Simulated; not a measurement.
# Cs2Ni2Cl6, a composed functional: a self-consistent calculation at fixed positions

Program: an electronic-structure code (development build), plane waves with its own PAW datasets. The cell is a known structure type with other elements put in, at an estimated volume. It was generated, and needn't be a real material.

## Input

Lengths are in Å, energies in eV and positions fractional. Keys for the starting density, mixing and convergence are left out.

```yaml
crystal:
  lattice:
    - [7.268967, 0.0, 0.0]
    - [-3.634483, 6.295112, 0.0]
    - [0.0, 0.0, 6.087668]
  atoms:
    - { symbol: Cs, position: [0.3333, 0.6667, 0.75] }
    - { symbol: Cs, position: [0.6666, 0.3333, 0.25] }
    - { symbol: Ni, position: [0.0, 0.0, 0.0] }
    - { symbol: Ni, position: [0.0, 0.0, 0.5] }
    - { symbol: Cl, position: [0.1545, 0.8455, 0.25] }
    - { symbol: Cl, position: [0.309, 0.1545, 0.75] }
    - { symbol: Cl, position: [0.1545, 0.309, 0.25] }
    - { symbol: Cl, position: [0.8455, 0.1545, 0.75] }
    - { symbol: Cl, position: [0.691, 0.8455, 0.25] }
    - { symbol: Cl, position: [0.8455, 0.691, 0.75] }
kpoints:
  mp_grid: { grid: [3, 3, 3], shift: [0.0, 0.0, 0.0] }
magnetization:
  spin_polarized: false
scf:
  occupations: { method: fermi_dirac }
  lower_state_search: "off"
hamiltonian:
  pseudopotentials: { kind: paw }
  xc: { exchange: r2scan, correlation: pbe }
basis:
  ecutwfc: 500
```

## Result

- Free energy: -29575.4516 eV per cell, -2957.5452 eV per atom (its zero depends on the PAW datasets)
- Energy extrapolated to zero smearing: -29575.2402 eV per cell
- Valence electrons: 96
- k-points at the start of the run: 8
- Spin: not polarised

Electrons near each atom are the smooth valence density's integral over a sphere (radii in Å: Cs 1.40, Ni 1.38, Cl 1.28). The spheres may overlap, only waves up to 11 Å⁻¹ are summed, and the values aren't ionic charges.

| Atom | Electrons |
|---|---|
| Cs 1 | 6.67 |
| Cs 2 | 6.67 |
| Ni 3 | 17.19 |
| Ni 4 | 17.19 |
| Cl 5 | 6.24 |
| Cl 6 | 6.24 |
| Cl 7 | 6.24 |
| Cl 8 | 6.24 |
| Cl 9 | 6.24 |
| Cl 10 | 6.24 |

Long-wave Fourier components of the smooth valence density, as its integral over the cell times exp(-iG·r), in electrons:

| h k l | d, Å | Re | Im |
|---|---|---|---|
| 0 1 0 | 6.295 | 35.8 | 0.00 |
| 1 0 0 | 6.295 | 35.8 | 0.00 |
| 1 -1 0 | 6.295 | 35.8 | 0.00 |
| 0 1 1 | 4.376 | -1.54 | 0.00 |
| 0 1 -1 | 4.376 | 1.54 | 0.00 |
| 1 0 1 | 4.376 | 1.54 | 0.00 |
| 1 0 -1 | 4.376 | -1.54 | 0.00 |
| 1 -1 1 | 4.376 | -1.54 | 0.00 |
| 1 -1 -1 | 4.376 | 1.54 | 0.00 |
| 1 1 0 | 3.635 | 28.9 | 0.00 |
| 1 -2 0 | 3.635 | 28.9 | 0.00 |
| 2 -1 0 | 3.635 | 28.8 | 0.01 |
| 0 2 0 | 3.148 | 13.3 | 0.00 |
| 2 0 0 | 3.148 | 13.3 | 0.00 |

This state isn't known to be the ground state.
